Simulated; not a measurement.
# PrO2, PBE: a self-consistent calculation at fixed positions

Program: an electronic-structure code (development build), plane waves with its own PAW datasets. The cell is a known structure type with other elements put in, at an estimated volume. It was generated, and needn't be a real material.

## Input

Lengths are in Å, energies in eV and positions fractional. Keys for the starting density, mixing and convergence are left out.

```yaml
crystal:
  lattice:
    - [0.0, 2.7369503, 2.7369503]
    - [2.7369503, 0.0, 2.7369503]
    - [2.7369503, 2.7369503, 0.0]
  atoms:
    - { symbol: Pr, position: [0.0, 0.0, 0.0], spin: 1.0 }
    - { symbol: O, position: [0.25, 0.25, 0.25] }
    - { symbol: O, position: [0.75, 0.75, 0.75] }
kpoints:
  mp_grid: { grid: [6, 6, 6], shift: [0.0, 0.0, 0.0] }
magnetization:
  spin_polarized: true
scf:
  occupations: { method: fermi_dirac, width: 0.0241 }
hamiltonian:
  pseudopotentials: { kind: paw }
  xc: pbe
basis:
  ecutwfc: 420
```

## Result

- Free energy: -8074.0874 eV per cell, -2691.3625 eV per atom (its zero depends on the PAW datasets)
- Energy extrapolated to zero smearing: -8074.0828 eV per cell
- Valence electrons: 25
- k-points at the start of the run: 112 (the crystal's symmetry wasn't imposed)
- Spin: collinear
- Total spin moment of the cell: about 1.0 μB

Electrons near each atom are the smooth valence density's integral over a sphere (radii in Å: Pr 1.40, O 0.95). The spheres may overlap, only waves up to 11 Å⁻¹ are summed, and the values aren't ionic charges. The spin moments are the program's own, from other spheres that don't overlap.

| Atom | Electrons | Spin moment, μB |
|---|---|---|
| Pr 1 | 10.48 | 1.17 |
| O 2 | 5.65 | -0.12 |
| O 3 | 5.65 | -0.12 |

Long-wave Fourier components of the smooth valence density, as its integral over the cell times exp(-iG·r), in electrons:

| h k l | d, Å | Re | Im |
|---|---|---|---|
| 0 1 0 | 3.160 | 5.99 | 0.00 |
| 1 0 0 | 3.160 | 5.99 | 0.00 |
| 0 0 1 | 3.160 | 5.99 | 0.00 |
| 1 1 1 | 3.160 | 5.99 | 0.00 |
| 0 1 1 | 2.737 | -3.67 | 0.00 |
| 1 0 1 | 2.737 | -3.67 | 0.00 |
| 1 1 0 | 2.737 | -3.67 | 0.00 |
| 0 1 -1 | 1.935 | 7.84 | 0.00 |
| 1 0 -1 | 1.935 | 7.84 | 0.00 |
| 1 1 2 | 1.935 | 7.84 | 0.00 |
| 1 2 1 | 1.935 | 7.84 | 0.00 |
| 1 -1 0 | 1.935 | 7.84 | 0.00 |
| 2 1 1 | 1.935 | 7.84 | 0.00 |
| 0 2 1 | 1.650 | 0.98 | 0.00 |

This state isn't known to be the ground state. An open f shell has many self-consistent states, and a run often ends in a higher one.
